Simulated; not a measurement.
# Cs2AuCuCl6, a composed functional: a self-consistent calculation at fixed positions

Program: an electronic-structure code (development build), plane waves with its own PAW datasets. The cell is a known structure type with other elements put in, at an estimated volume. It was generated, and needn't be a real material.

## Input

Lengths are in Å, energies in eV and positions fractional. Keys for the starting density, mixing and convergence are left out.

```yaml
crystal:
  lattice:
    - [0.0, 5.17675857, 5.17675857]
    - [5.17675857, 0.0, 5.17675857]
    - [5.17675857, 5.17675857, 0.0]
  atoms:
    - { symbol: Cs, position: [0.25, 0.25, 0.25] }
    - { symbol: Cs, position: [0.75, 0.75, 0.75] }
    - { symbol: Au, position: [0.5, 0.5, 0.5] }
    - { symbol: Cu, position: [0.0, 0.0, 0.0] }
    - { symbol: Cl, position: [0.76, 0.24, 0.24] }
    - { symbol: Cl, position: [0.24, 0.76, 0.24] }
    - { symbol: Cl, position: [0.24, 0.76, 0.76] }
    - { symbol: Cl, position: [0.76, 0.24, 0.76] }
    - { symbol: Cl, position: [0.24, 0.24, 0.76] }
    - { symbol: Cl, position: [0.76, 0.76, 0.24] }
kpoints:
  mp_grid: { grid: [3, 3, 3], shift: [0.0, 0.0, 0.0] }
magnetization:
  spin_polarized: false
scf:
  occupations: { method: fermi_dirac }
  lower_state_search: "off"
hamiltonian:
  pseudopotentials: { kind: paw }
  xc:
    exchange: { pbe: { weight: 1.0, kappa: 0.701, mu: 0.2295 } }
    correlation: pbesol
basis:
  ecutwfc: 420
```

## Result

- Free energy: -37696.7866 eV per cell, -3769.6787 eV per atom (its zero depends on the PAW datasets)
- Energy extrapolated to zero smearing: -37696.7161 eV per cell
- Valence electrons: 98
- k-points at the start of the run: 4
- Spin: not polarised

Electrons near each atom are the smooth valence density's integral over a sphere (radii in Å: Cs 1.40, Au 1.40, Cu 1.40, Cl 1.28). The spheres may overlap, only waves up to 11 Å⁻¹ are summed, and the values aren't ionic charges.

| Atom | Electrons |
|---|---|
| Cs 1 | 6.67 |
| Cs 2 | 6.67 |
| Au 3 | 17.51 |
| Cu 4 | 18.21 |
| Cl 5 | 6.16 |
| Cl 6 | 6.16 |
| Cl 7 | 6.16 |
| Cl 8 | 6.16 |
| Cl 9 | 6.16 |
| Cl 10 | 6.16 |

Long-wave Fourier components of the smooth valence density, as its integral over the cell times exp(-iG·r), in electrons:

| h k l | d, Å | Re | Im |
|---|---|---|---|
| 0 0 1 | 5.978 | 3.17 | 0.00 |
| 0 1 0 | 5.978 | 3.17 | 0.00 |
| 1 0 0 | 5.978 | 3.17 | 0.00 |
| 1 1 1 | 5.978 | 3.17 | 0.00 |
| 0 1 1 | 5.177 | 32.1 | 0.00 |
| 1 0 1 | 5.177 | 32.1 | 0.00 |
| 1 1 0 | 5.177 | 32.1 | 0.00 |
| 1 2 1 | 3.660 | 28.5 | 0.00 |
| 2 1 1 | 3.660 | 28.5 | 0.00 |
| 0 1 -1 | 3.660 | 28.5 | 0.00 |
| 1 0 -1 | 3.660 | 28.5 | 0.00 |
| 1 1 2 | 3.660 | 28.5 | 0.00 |
| 1 -1 0 | 3.660 | 28.5 | 0.00 |
| 0 1 2 | 3.122 | 2.16 | 0.00 |

This state isn't known to be the ground state.
